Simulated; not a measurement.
# Pb4As2O6Br4, a composed functional: a self-consistent calculation at fixed positions

Program: an electronic-structure code (development build), plane waves with its own PAW datasets. The cell is a known structure type with other elements put in, then strained and with its atoms displaced. It was generated, and needn't be a real material.

## Input

Lengths are in Å, energies in eV and positions fractional. Keys for the starting density, mixing and convergence are left out.

```yaml
crystal:
  lattice:
    - [6.379218, -0.125385, -0.032382]
    - [-0.108074, 5.261617, 0.07266]
    - [-0.158316, 0.124393, 9.552927]
  atoms:
    - { symbol: Pb, position: [0.302834, 0.203929, 0.4288] }
    - { symbol: Pb, position: [0.712111, 0.791523, 0.564773] }
    - { symbol: Pb, position: [0.513465, 0.187567, 0.848089] }
    - { symbol: Pb, position: [0.497381, 0.769979, 0.196469] }
    - { symbol: As, position: [0.792071, 0.256792, 0.31852] }
    - { symbol: As, position: [0.217336, 0.805542, 0.679599] }
    - { symbol: O, position: [0.732968, 0.23768, 0.124623] }
    - { symbol: O, position: [0.265197, 0.719145, 0.857145] }
    - { symbol: O, position: [0.596287, 0.028176, 0.359989] }
    - { symbol: O, position: [0.432402, 0.489188, 0.659008] }
    - { symbol: O, position: [0.39941, 0.976455, 0.659634] }
    - { symbol: O, position: [0.57115, 0.483477, 0.345153] }
    - { symbol: Br, position: [0.211529, 0.222242, 0.104782] }
    - { symbol: Br, position: [0.773573, 0.699985, 0.91295] }
    - { symbol: Br, position: [0.895658, 0.220459, 0.669875] }
    - { symbol: Br, position: [0.11155, 0.764561, 0.34625] }
kpoints:
  mp_grid: { grid: [3, 4, 2], shift: [0.0, 0.0, 0.0] }
magnetization:
  spin_polarized: false
scf:
  occupations: { method: fermi_dirac, width: 0.0264 }
  lower_state_search: "off"
hamiltonian:
  pseudopotentials: { kind: paw }
  xc: { exchange: rpw86, correlation: none }
basis:
  ecutwfc: 420
```

## Result

- Free energy: -71570.9393 eV per cell, -4473.1837 eV per atom (its zero depends on the PAW datasets)
- Energy extrapolated to zero smearing: -71570.9233 eV per cell
- Valence electrons: 150
- k-points at the start of the run: 14
- Spin: not polarised

Electrons near each atom are the smooth valence density's integral over a sphere (radii in Å: Pb 1.40, As 1.40, O 0.95, Br 1.40). The spheres may overlap, only waves up to 11 Å⁻¹ are summed, and the values aren't ionic charges.

| Atom | Electrons |
|---|---|
| Pb 1 | 11.99 |
| Pb 2 | 11.91 |
| Pb 3 | 11.84 |
| Pb 4 | 12.03 |
| As 5 | 14.86 |
| As 6 | 16.24 |
| O 7 | 5.51 |
| O 8 | 5.57 |
| O 9 | 5.89 |
| O 10 | 5.52 |
| O 11 | 6.24 |
| O 12 | 5.76 |
| Br 13 | 5.98 |
| Br 14 | 5.96 |
| Br 15 | 6.14 |
| Br 16 | 6.19 |

Long-wave Fourier components of the smooth valence density, as its integral over the cell times exp(-iG·r), in electrons:

| h k l | d, Å | Re | Im |
|---|---|---|---|
| 0 0 1 | 9.550 | -25.2 | -1.43 |
| 1 0 0 | 6.374 | -33.1 | 0.74 |
| 1 0 -1 | 5.353 | -18.0 | 0.28 |
| 0 1 0 | 5.257 | 15.0 | -1.20 |
| 1 0 1 | 5.251 | 19.1 | 2.05 |
| 0 0 2 | 4.775 | -23.0 | 3.96 |
| 0 1 1 | 4.657 | -24.8 | 2.04 |
| 0 1 -1 | 4.555 | 13.2 | -6.38 |
| 1 -1 0 | 4.137 | -17.1 | -4.73 |
| 1 1 0 | 3.979 | 10.2 | -4.92 |
| 1 0 -2 | 3.860 | 14.2 | 6.57 |
| 1 -1 -1 | 3.844 | -18.8 | 1.90 |
| 1 0 2 | 3.784 | 0.57 | -0.86 |
| 1 -1 1 | 3.750 | 6.39 | -0.43 |

This state isn't known to be the ground state.
